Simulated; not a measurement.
# Cr2Li2P2, HSE06: a self-consistent calculation at fixed positions

Program: an electronic-structure code (development build), plane waves with its own PAW datasets. The cell is a known structure type with other elements put in, then strained and with its atoms displaced. It was generated, and needn't be a real material.

## Input

Lengths are in Å, energies in eV and positions fractional. Keys for the starting density, mixing and convergence are left out.

```yaml
crystal:
  lattice:
    - [3.805081, -0.017909, -0.013079]
    - [-0.017909, 3.76026, -0.007315]
    - [-0.021812, -0.012199, 6.333535]
  atoms:
    - { symbol: Cr, position: [0.021778, 0.921106, 0.973373] }
    - { symbol: Cr, position: [0.515912, 0.519612, 0.002542] }
    - { symbol: Li, position: [0.531671, 0.986602, 0.643177] }
    - { symbol: Li, position: [0.883594, 0.57222, 0.337863] }
    - { symbol: P, position: [0.587531, 0.078018, 0.239648] }
    - { symbol: P, position: [0.029205, 0.461372, 0.830708] }
kpoints:
  mp_grid: { grid: [3, 3, 2], shift: [0, 0, 0] }
magnetization:
  spin_polarized: false
scf:
  occupations: { method: fermi_dirac }
hamiltonian:
  pseudopotentials: { kind: paw }
  xc: hse06
basis:
  ecutwfc: 420
```

## Result

The hybrid ran on the mesh above. Its free energy and density were then corrected to a 5×5×3 mesh, by adding the change that a PBE run showed between the two meshes.

- Free energy: -8673.9494 eV per cell, -1445.6582 eV per atom (its zero depends on the PAW datasets)
- Valence electrons: 44
- k-points at the start of the run: 10
- Spin: not polarised

Electrons near each atom are the smooth valence density's integral over a sphere (radii in Å: Cr 1.40, Li 1.40, P 1.39). The spheres may overlap, only waves up to 11 Å⁻¹ are summed, and the values aren't ionic charges.

| Atom | Electrons |
|---|---|
| Cr 1 | 14.21 |
| Cr 2 | 14.05 |
| Li 3 | 2.68 |
| Li 4 | 3.04 |
| P 5 | 4.73 |
| P 6 | 5.62 |

Long-wave Fourier components of the smooth valence density, as its integral over the cell times exp(-iG·r), in electrons:

| h k l | d, Å | Re | Im |
|---|---|---|---|
| 0 0 1 | 6.333 | 24.4 | 1.18 |
| 1 0 0 | 3.805 | -0.21 | 2.42 |
| 0 1 0 | 3.760 | -1.18 | 5.67 |
| 1 0 -1 | 3.272 | -1.34 | -4.13 |
| 1 0 1 | 3.252 | 3.78 | 1.30 |
| 0 1 -1 | 3.239 | -1.72 | 4.08 |
| 0 1 1 | 3.228 | -3.21 | 6.09 |
| 0 0 2 | 3.167 | 14.4 | 4.29 |
| 1 -1 0 | 2.687 | 10.7 | -5.47 |
| 1 1 0 | 2.662 | 11.1 | 2.02 |
| 1 -1 -1 | 2.476 | 16.5 | -4.26 |
| 1 -1 1 | 2.472 | 14.1 | -3.45 |
| 1 1 -1 | 2.461 | 16.7 | 0.39 |
| 1 1 1 | 2.447 | 16.3 | 2.00 |

This state isn't known to be the ground state.
